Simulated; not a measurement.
# NbF6Rb2, PBE +U: a self-consistent calculation at fixed positions

Program: an electronic-structure code (development build), plane waves with its own PAW datasets. The cell is a slab in vacuum. It was generated, and needn't be a real material.

## Input

Lengths are in Å, energies in eV and positions fractional. Keys for the starting density, mixing and convergence are left out.

```yaml
crystal:
  lattice:
    - [4.954717, 0.0, 0.0]
    - [-0.027244, -6.359602, 0.0]
    - [0.0, 0.0, 12.546981]
  atoms:
    - { symbol: Nb, position: [0.988961, 0.910582, 0.090515] }
    - { symbol: F, position: [0.163677, 0.437083, 0.409972] }
    - { symbol: F, position: [0.189268, 0.706206, 0.150155] }
    - { symbol: F, position: [0.179426, 0.11101, 0.14962] }
    - { symbol: F, position: [0.788878, 0.917482, 0.212308] }
    - { symbol: F, position: [0.794905, 0.697414, 0.027935] }
    - { symbol: F, position: [0.797732, 0.105642, 0.027425] }
    - { symbol: Rb, position: [0.665426, 0.42224, 0.236926] }
    - { symbol: Rb, position: [0.273748, 0.933149, 0.384044] }
kpoints:
  mp_grid: { grid: [4, 3, 1], shift: [0.5, 0.5, 0.0] }
magnetization:
  spin_polarized: false
scf:
  occupations: { method: fermi_dirac }
  lower_state_search: "off"
hamiltonian:
  pseudopotentials: { kind: paw }
  xc: pbe
  hubbard:
    projectors: all-electron-ortho-atomic
    sites: [{ species: Nb, l: d, u_eff: 1.26 }]
basis:
  ecutwfc: 420
```

## Result

- Free energy: -15940.9564 eV per cell, -1771.2174 eV per atom (its zero depends on the PAW datasets)
- Energy extrapolated to zero smearing: -15940.8797 eV per cell
- Valence electrons: 73
- k-points at the start of the run: 6
- Spin: not polarised

Electrons near each atom are the smooth valence density's integral over a sphere (radii in Å: Nb 1.40, F 0.96, Rb 1.40). The spheres may overlap, only waves up to 11 Å⁻¹ are summed, and the values aren't ionic charges.

| Atom | Electrons |
|---|---|
| Nb 1 | 13.57 |
| F 2 | 6.61 |
| F 3 | 6.82 |
| F 4 | 6.86 |
| F 5 | 6.79 |
| F 6 | 6.78 |
| F 7 | 6.83 |
| Rb 8 | 7.42 |
| Rb 9 | 7.42 |

Eigenvalues of the Hubbard occupation matrices (for one spin):

- Nb 1 4d: 0.24 0.24 0.26 0.31 0.46

Long-wave Fourier components of the smooth valence density, as its integral over the cell times exp(-iG·r), in electrons:

| h k l | d, Å | Re | Im |
|---|---|---|---|
| 0 0 1 | 12.547 | 22.3 | -44.7 |
| 0 1 0 | 6.360 | 14.8 | 10.2 |
| 0 0 2 | 6.274 | 3.66 | -17.8 |
| 0 1 1 | 5.673 | 19.4 | 0.52 |
| 0 1 -1 | 5.673 | 8.35 | 16.8 |
| 1 0 0 | 4.955 | 19.3 | 0.93 |
| 1 0 1 | 4.608 | 9.29 | 7.60 |
| 1 0 -1 | 4.608 | 15.0 | 26.4 |
| 0 1 2 | 4.466 | 11.2 | -10.2 |
| 0 1 -2 | 4.466 | -4.66 | 15.1 |
| 0 0 3 | 4.182 | -3.60 | -19.5 |
| 1 -1 0 | 3.917 | 10.2 | -4.28 |
| 1 1 0 | 3.900 | 8.16 | 7.39 |
| 1 0 2 | 3.888 | 15.4 | -9.53 |

This state isn't known to be the ground state.
